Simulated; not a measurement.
# Mg2In4S8, RPBE: a self-consistent calculation at fixed positions

Program: an electronic-structure code (development build), plane waves with its own PAW datasets. The cell is strained, with displaced atoms. It was generated, and needn't be a real material.

## Input

Lengths are in Å, energies in eV and positions fractional. Keys for the starting density, mixing and convergence are left out.

```yaml
crystal:
  lattice:
    - [0.460404, 5.555444, 5.530256]
    - [5.662738, 0.501803, 5.488857]
    - [5.796428, 5.647735, 0.368114]
  atoms:
    - { symbol: Mg, position: [0.988993, 0.999125, 0.00096] }
    - { symbol: Mg, position: [0.256457, 0.229698, 0.26554] }
    - { symbol: In, position: [0.63831, 0.61933, 0.61775] }
    - { symbol: In, position: [0.132083, 0.579716, 0.658974] }
    - { symbol: In, position: [0.616461, 0.607646, 0.155359] }
    - { symbol: In, position: [0.643593, 0.13222, 0.614042] }
    - { symbol: S, position: [0.358177, 0.389178, 0.383997] }
    - { symbol: S, position: [0.402193, 0.861925, 0.866417] }
    - { symbol: S, position: [0.42824, 0.353592, 0.822547] }
    - { symbol: S, position: [0.85612, 0.404607, 0.866818] }
    - { symbol: S, position: [0.866689, 0.358154, 0.383293] }
    - { symbol: S, position: [0.875672, 0.872314, 0.875802] }
    - { symbol: S, position: [0.361618, 0.863989, 0.392075] }
    - { symbol: S, position: [0.857574, 0.827924, 0.435597] }
kpoints:
  mp_grid: { grid: [3, 3, 3], shift: [0.0, 0.5, 0.0] }
magnetization:
  spin_polarized: false
scf:
  occupations: { method: fermi_dirac, width: 0.0678 }
  lower_state_search: "off"
hamiltonian:
  pseudopotentials: { kind: paw }
  xc: rpbe
basis:
  ecutwfc: 420
```

## Result

- Free energy: -33530.9413 eV per cell, -2395.0672 eV per atom (its zero depends on the PAW datasets)
- Energy extrapolated to zero smearing: -33530.9413 eV per cell
- Valence electrons: 120
- k-points at the start of the run: 14
- Spin: not polarised

Electrons near each atom are the smooth valence density's integral over a sphere (radii in Å: Mg 1.40, In 1.40, S 1.32). The spheres may overlap, only waves up to 11 Å⁻¹ are summed, and the values aren't ionic charges.

| Atom | Electrons |
|---|---|
| Mg 1 | 8.96 |
| Mg 2 | 9.15 |
| In 3 | 11.51 |
| In 4 | 11.44 |
| In 5 | 11.34 |
| In 6 | 11.54 |
| S 7 | 5.38 |
| S 8 | 5.34 |
| S 9 | 5.48 |
| S 10 | 5.47 |
| S 11 | 5.50 |
| S 12 | 5.34 |
| S 13 | 5.43 |
| S 14 | 5.46 |

Long-wave Fourier components of the smooth valence density, as its integral over the cell times exp(-iG·r), in electrons:

| h k l | d, Å | Re | Im |
|---|---|---|---|
| 1 1 1 | 6.734 | -8.87 | -7.04 |
| 0 0 1 | 6.147 | -11.8 | 9.68 |
| 1 0 0 | 6.024 | -8.05 | 10.3 |
| 0 1 0 | 5.951 | -10.4 | 4.63 |
| 0 1 1 | 5.468 | 2.89 | 0.29 |
| 1 0 1 | 5.316 | 0.62 | 1.46 |
| 1 1 0 | 5.308 | 0.08 | -0.81 |
| 1 1 2 | 4.031 | 16.4 | -0.51 |
| 1 2 1 | 3.916 | 14.7 | 9.91 |
| 2 1 1 | 3.899 | 15.2 | 0.52 |
| 1 0 -1 | 3.710 | 16.6 | -2.91 |
| 0 1 -1 | 3.628 | 15.3 | 3.64 |
| 1 -1 0 | 3.625 | 15.1 | -0.56 |
| 1 2 2 | 3.462 | 16.7 | -19.2 |

This state isn't known to be the ground state.
